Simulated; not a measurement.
# Ca2IP, PBE: a self-consistent calculation at fixed positions

Program: an electronic-structure code (development build), plane waves with its own PAW datasets. The cell is strained, with displaced atoms. It was generated, and needn't be a real material.

## Input

Lengths are in Å, energies in eV and positions fractional. Keys for the starting density, mixing and convergence are left out.

```yaml
crystal:
  lattice:
    - [4.152989, -0.013527, -0.01689]
    - [-2.088209, 3.620123, -0.005934]
    - [-2.109385, 1.182722, 7.105437]
  atoms:
    - { symbol: Ca, position: [0.216093, 0.738766, 0.695531] }
    - { symbol: Ca, position: [0.768089, 0.236835, 0.306097] }
    - { symbol: I, position: [0.00349, 0.002932, 0.009519] }
    - { symbol: P, position: [0.48098, 0.503744, 0.494554] }
kpoints:
  mp_grid: { grid: [5, 5, 3], shift: [0.5, 0.5, 0.5] }
magnetization:
  spin_polarized: false
scf:
  occupations: { method: fermi_dirac }
  lower_state_search: "off"
hamiltonian:
  pseudopotentials: { kind: paw }
  xc: pbe
basis:
  ecutwfc: 420
```

## Result

- Free energy: -11907.7635 eV per cell, -2976.9409 eV per atom (its zero depends on the PAW datasets)
- Energy extrapolated to zero smearing: -11907.7635 eV per cell
- Valence electrons: 42
- k-points at the start of the run: 38
- Spin: not polarised

Electrons near each atom are the smooth valence density's integral over a sphere (radii in Å: Ca 1.40, I 1.40, P 1.39). The spheres may overlap, only waves up to 11 Å⁻¹ are summed, and the values aren't ionic charges.

| Atom | Electrons |
|---|---|
| Ca 1 | 8.51 |
| Ca 2 | 8.55 |
| I 3 | 15.19 |
| P 4 | 4.64 |

Long-wave Fourier components of the smooth valence density, as the integral over the cell of the density times exp(-iG·r), in electrons:

| h k l | d, Å | Re | Im |
|---|---|---|---|
| 0 0 1 | 7.101 | 4.85 | -1.05 |
| 0 1 0 | 3.567 | 9.02 | -0.15 |
| 1 -1 -1 | 3.562 | 11.2 | 0.29 |
| 0 0 2 | 3.551 | 4.30 | -1.10 |
| 1 0 0 | 3.534 | 11.0 | -0.46 |
| 1 -1 0 | 3.417 | 1.43 | 0.65 |
| 1 0 -1 | 3.414 | 1.49 | -0.03 |
| 0 1 1 | 3.413 | 1.98 | -1.70 |
| 0 1 -1 | 3.001 | 22.5 | 1.16 |
| 1 -1 -2 | 2.993 | 21.6 | 1.17 |
| 1 0 1 | 2.962 | 21.4 | -0.10 |
| 1 0 -2 | 2.761 | 13.2 | 1.14 |
| 1 -1 1 | 2.751 | 13.1 | -1.01 |
| 0 1 2 | 2.745 | 14.4 | -0.90 |

This state isn't known to be the ground state.
